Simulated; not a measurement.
# Zn2P2Sc, a composed functional: a self-consistent calculation at fixed positions

Program: an electronic-structure code (development build), plane waves with its own PAW datasets. The cell is a known structure type with other elements put in, then strained and with its atoms displaced. It was generated, and needn't be a real material.

## Input

Lengths are in Å, energies in eV and positions fractional. Keys for the starting density, mixing and convergence are left out.

```yaml
crystal:
  lattice:
    - [2.046941, 3.397008, -0.007378]
    - [-1.854483, 3.285892, 0.00445]
    - [-0.020023, -0.002862, 6.452069]
  atoms:
    - { symbol: Zn, position: [0.292661, 0.369325, 0.632057] }
    - { symbol: Zn, position: [0.698466, 0.629364, 0.396115] }
    - { symbol: P, position: [0.369732, 0.281067, 0.292781] }
    - { symbol: P, position: [0.624997, 0.671578, 0.69163] }
    - { symbol: Sc, position: [0.029204, 0.988592, 0.001268] }
kpoints:
  mp_grid: { grid: [5, 6, 3], shift: [0.0, 0.5, 0.0] }
magnetization:
  spin_polarized: false
scf:
  occupations: { method: cold, width: 0.014 }
  lower_state_search: "off"
hamiltonian:
  pseudopotentials: { kind: paw }
  xc: { exchange: { slater: 0.37, pbe: 0.63 }, correlation: pbe }
basis:
  ecutwfc: 420
```

## Result

- Free energy: -10148.4946 eV per cell, -2029.6989 eV per atom (its zero depends on the PAW datasets)
- Energy extrapolated to zero smearing: -10148.4946 eV per cell
- Valence electrons: 45
- k-points at the start of the run: 45
- Spin: not polarised

Electrons near each atom are the smooth valence density's integral over a sphere (radii in Å: Zn 1.40, P 1.39, Sc 1.40). The spheres may overlap, only waves up to 11 Å⁻¹ are summed, and the values aren't ionic charges.

| Atom | Electrons |
|---|---|
| Zn 1 | 12.03 |
| Zn 2 | 12.22 |
| P 3 | 4.86 |
| P 4 | 5.30 |
| Sc 5 | 9.33 |

Long-wave Fourier components of the smooth valence density, as its integral over the cell times exp(-iG·r), in electrons:

| h k l | d, Å | Re | Im |
|---|---|---|---|
| 0 0 1 | 6.452 | -9.13 | 1.22 |
| 1 0 0 | 3.452 | -1.67 | -1.51 |
| 1 1 0 | 3.337 | -3.99 | -1.40 |
| 0 1 0 | 3.284 | -6.79 | 0.21 |
| 0 0 2 | 3.226 | 4.79 | -0.74 |
| 1 0 -1 | 3.051 | 2.42 | -2.09 |
| 1 0 1 | 3.037 | 19.0 | -2.25 |
| 1 1 -1 | 2.965 | 19.5 | 0.97 |
| 1 1 1 | 2.963 | 5.92 | 0.20 |
| 0 1 1 | 2.933 | 20.0 | -1.59 |
| 0 1 -1 | 2.921 | 9.69 | 0.85 |
| 1 0 -2 | 2.364 | 18.2 | 1.89 |
| 1 0 2 | 2.350 | -7.40 | 1.34 |
| 1 1 -2 | 2.320 | -6.37 | -3.07 |

This state isn't known to be the ground state.
